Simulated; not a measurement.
# Li4Se8Fe4, a composed functional +U: a self-consistent calculation at fixed positions

Program: an electronic-structure code (development build), plane waves with its own PAW datasets. The cell is a known structure type with other elements put in, then strained and with its atoms displaced. It was generated, and needn't be a real material.

## Input

Lengths are in Å, energies in eV and positions fractional. Keys for the starting density, mixing and convergence are left out.

```yaml
crystal:
  lattice:
    - [6.69574, 0.024514, -0.026399]
    - [0.029555, 8.04483, 0.02163]
    - [-0.025251, 0.017161, 6.41948]
  atoms:
    - { symbol: Li, position: [0.409239, 0.884935, 0.136883] }
    - { symbol: Li, position: [0.558807, 0.116337, 0.623625] }
    - { symbol: Li, position: [0.137907, 0.389128, 0.625949] }
    - { symbol: Li, position: [0.915043, 0.614659, 0.134187] }
    - { symbol: Se, position: [0.895451, 0.652017, 0.529917] }
    - { symbol: Se, position: [0.089786, 0.341072, 0.00827] }
    - { symbol: Se, position: [0.60876, 0.146882, 0.01258] }
    - { symbol: Se, position: [0.41673, 0.85335, 0.49913] }
    - { symbol: Se, position: [0.050599, 0.863704, 0.997048] }
    - { symbol: Se, position: [0.926428, 0.10262, 0.505406] }
    - { symbol: Se, position: [0.41336, 0.396872, 0.491745] }
    - { symbol: Se, position: [0.576437, 0.630525, 0.030133] }
    - { symbol: Fe, position: [0.063836, 0.861979, 0.621738] }
    - { symbol: Fe, position: [0.912695, 0.109721, 0.129735] }
    - { symbol: Fe, position: [0.416544, 0.383247, 0.111384] }
    - { symbol: Fe, position: [0.565878, 0.608969, 0.630921] }
kpoints:
  mp_grid: { grid: [3, 3, 3], shift: [0.5, 0.5, 0.0] }
magnetization:
  spin_polarized: false
scf:
  occupations: { method: methfessel_paxton, width: 0.0134 }
  lower_state_search: "off"
hamiltonian:
  pseudopotentials: { kind: paw }
  xc: { exchange: r2scan, correlation: pbe }
  hubbard:
    projectors: all-electron-ortho-atomic
    sites: [{ species: Fe, l: d, u_eff: 6.29 }]
basis:
  ecutwfc: 500
```

## Result

- Free energy: -62571.8257 eV per cell, -3910.7391 eV per atom (its zero depends on the PAW datasets)
- Energy extrapolated to zero smearing: -62571.8257 eV per cell
- Valence electrons: 204
- k-points at the start of the run: 14
- Spin: not polarised

Electrons near each atom are the smooth valence density's integral over a sphere (radii in Å: Li 1.40, Se 1.40, Fe 1.40). The spheres may overlap, only waves up to 11 Å⁻¹ are summed, and the values aren't ionic charges.

| Atom | Electrons |
|---|---|
| Li 1 | 2.92 |
| Li 2 | 2.79 |
| Li 3 | 3.17 |
| Li 4 | 2.94 |
| Se 5 | 15.34 |
| Se 6 | 15.19 |
| Se 7 | 15.28 |
| Se 8 | 15.16 |
| Se 9 | 15.18 |
| Se 10 | 15.17 |
| Se 11 | 15.39 |
| Se 12 | 15.18 |
| Fe 13 | 15.78 |
| Fe 14 | 15.66 |
| Fe 15 | 15.50 |
| Fe 16 | 15.60 |

Eigenvalues of the Hubbard occupation matrices (for one spin):

- Fe 13 3d: 0.19 0.24 0.84 0.99 0.99
- Fe 14 3d: 0.20 0.20 0.85 0.99 0.99
- Fe 15 3d: 0.13 0.17 0.93 0.99 0.99
- Fe 16 3d: 0.12 0.19 0.93 0.99 0.99

Long-wave Fourier components of the smooth valence density, as its integral over the cell times exp(-iG·r), in electrons:

| h k l | d, Å | Re | Im |
|---|---|---|---|
| 0 1 0 | 8.045 | -0.53 | 5.33 |
| 1 0 0 | 6.695 | 0.59 | 3.58 |
| 0 0 1 | 6.419 | 0.41 | -1.47 |
| 1 1 0 | 5.165 | 37.8 | 8.29 |
| 1 -1 0 | 5.128 | 43.1 | 5.26 |
| 0 1 1 | 5.031 | -23.2 | -31.8 |
| 0 1 -1 | 5.004 | 23.9 | -28.2 |
| 1 0 -1 | 4.652 | 1.23 | -0.77 |
| 1 0 1 | 4.615 | 2.07 | 7.32 |
| 1 1 -1 | 4.029 | -7.05 | 12.0 |
| 1 -1 -1 | 4.025 | -16.2 | 10.5 |
| 0 2 0 | 4.022 | -6.73 | -0.14 |
| 1 1 1 | 4.019 | 5.85 | 8.52 |
| 1 -1 1 | 3.988 | 12.3 | 9.97 |

This state isn't known to be the ground state.
